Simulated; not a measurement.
# UNaO4, PBEsol +U: a self-consistent calculation at fixed positions

Program: an electronic-structure code (development build), plane waves with its own PAW datasets. The cell matches entry 9001846 of the Crystallography Open Database, at 1.000 times its volume per atom.

## Input

Lengths are in Å, energies in eV and positions fractional. Keys for the starting density, mixing and convergence are left out.

```yaml
crystal:
  lattice:
    - [1.977, 1.14142, 5.88667]
    - [-1.977, 1.14142, 5.88667]
    - [0.0, -2.28284, 5.88667]
  atoms:
    - { symbol: U, position: [0.0, 0.0, 0.0] }
    - { symbol: Na, position: [0.5, 0.5, 0.5] }
    - { symbol: O, position: [0.1069, 0.1069, 0.1069] }
    - { symbol: O, position: [0.8931, 0.8931, 0.8931] }
    - { symbol: O, position: [0.3488, 0.3488, 0.3488] }
    - { symbol: O, position: [0.6512, 0.6512, 0.6512] }
kpoints:
  mp_grid: { grid: [5, 5, 5], shift: [0.5, 0.5, 0.5] }
magnetization:
  spin_polarized: true
scf:
  occupations: { method: fermi_dirac }
hamiltonian:
  pseudopotentials: { kind: paw }
  xc: pbesol
  hubbard:
    projectors: all-electron-ortho-atomic
    sites: [{ species: U, l: f, u_eff: 3.56 }]
    double_counting: amf
basis:
  ecutwfc: 420
```

## Result

- Free energy: -17630.3007 eV per cell, -2938.3835 eV per atom (its zero depends on the PAW datasets)
- Energy extrapolated to zero smearing: -17630.2482 eV per cell
- Valence electrons: 47
- k-points at the start of the run: 19
- Spin: collinear, with every site's spin moment under 0.01 μB

Electrons near each atom are the smooth valence density's integral over a sphere (radii in Å: U 1.40, Na 1.40, O 0.95). The spheres may overlap, only waves up to 11 Å⁻¹ are summed, and the values aren't ionic charges.

| Atom | Electrons |
|---|---|
| U 1 | 11.74 |
| Na 2 | 8.28 |
| O 3 | 5.71 |
| O 4 | 5.71 |
| O 5 | 5.61 |
| O 6 | 5.61 |

Eigenvalues of the Hubbard occupation matrices (spin up; spin down):

- U 1 5f: 0.05 0.05 0.05 0.21 0.22 0.22 0.53; 0.05 0.05 0.05 0.21 0.22 0.22 0.53

Long-wave Fourier components of the smooth valence density, as the integral over the cell of the density times exp(-iG·r), in electrons:

| h k l | d, Å | Re | Im |
|---|---|---|---|
| 1 1 1 | 5.887 | 8.36 | 0.00 |
| 0 0 1 | 3.362 | 1.40 | 0.00 |
| 0 1 0 | 3.362 | 1.40 | 0.00 |
| 1 0 0 | 3.362 | 1.40 | 0.00 |
| 1 1 0 | 3.193 | 11.9 | 0.00 |
| 0 1 1 | 3.193 | 11.9 | 0.00 |
| 1 0 1 | 3.193 | 11.9 | 0.00 |
| 2 2 2 | 2.943 | 13.5 | 0.00 |
| 1 1 2 | 2.706 | -3.12 | 0.00 |
| 1 2 1 | 2.706 | -3.12 | 0.00 |
| 2 1 1 | 2.706 | -3.12 | 0.00 |
| 1 2 2 | 2.458 | -10.2 | 0.00 |
| 2 2 1 | 2.458 | -10.2 | 0.00 |
| 2 1 2 | 2.458 | -10.2 | 0.00 |

This state isn't known to be the ground state. An open f shell has many self-consistent states, and a run often ends in a higher one.
